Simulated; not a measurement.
# TiSbNi, a composed functional: a self-consistent calculation at fixed positions

Program: an electronic-structure code (development build), plane waves with its own PAW datasets. The cell is strained, with displaced atoms. It was generated, and needn't be a real material.

## Input

Lengths are in Å, energies in eV and positions fractional. Keys for the starting density, mixing and convergence are left out.

```yaml
crystal:
  lattice:
    - [0.057319, 2.989382, 2.752989]
    - [3.167721, -0.021133, 2.831441]
    - [3.149337, 3.049449, -0.002749]
  atoms:
    - { symbol: Ti, position: [0.261451, 0.244551, 0.255762] }
    - { symbol: Sb, position: [0.495473, 0.490216, 0.51104] }
    - { symbol: Ni, position: [0.019081, 0.009244, 0.993862] }
kpoints:
  mp_grid: { grid: [5, 5, 5], shift: [0.0, 0.5, 0.0] }
magnetization:
  spin_polarized: false
scf:
  occupations: { method: fermi_dirac }
  lower_state_search: "off"
hamiltonian:
  pseudopotentials: { kind: paw }
  xc: { exchange: rpw86, correlation: lda }
basis:
  ecutwfc: 420
```

## Result

- Free energy: -15033.8154 eV per cell, -5011.2718 eV per atom (its zero depends on the PAW datasets)
- Energy extrapolated to zero smearing: -15033.7893 eV per cell
- Valence electrons: 45
- k-points at the start of the run: 63
- Spin: not polarised

Electrons near each atom are the smooth valence density's integral over a sphere (radii in Å: Ti 1.40, Sb 1.40, Ni 1.38). The spheres may overlap, only waves up to 11 Å⁻¹ are summed, and the values aren't ionic charges.

| Atom | Electrons |
|---|---|
| Ti 1 | 11.32 |
| Sb 2 | 13.52 |
| Ni 3 | 17.68 |

Long-wave Fourier components of the smooth valence density, as its integral over the cell times exp(-iG·r), in electrons:

| h k l | d, Å | Re | Im |
|---|---|---|---|
| 0 1 0 | 3.484 | 4.84 | -9.67 |
| 0 0 1 | 3.451 | 4.31 | -6.89 |
| 1 1 1 | 3.443 | 5.06 | 5.88 |
| 1 0 0 | 3.358 | 3.95 | -9.96 |
| 0 1 1 | 3.129 | 15.6 | -0.33 |
| 1 0 1 | 3.029 | 15.3 | -0.68 |
| 1 1 0 | 2.792 | 14.4 | -1.33 |
| 1 1 2 | 2.191 | 23.1 | -2.05 |
| 1 -1 0 | 2.162 | 22.9 | -1.47 |
| 1 2 1 | 2.111 | 22.2 | -1.86 |
| 0 1 -1 | 2.082 | 22.1 | 0.11 |
| 1 0 -1 | 2.057 | 21.7 | -1.29 |
| 2 1 1 | 2.025 | 21.1 | -3.16 |
| 1 2 2 | 1.875 | 4.13 | -6.04 |

This state isn't known to be the ground state.
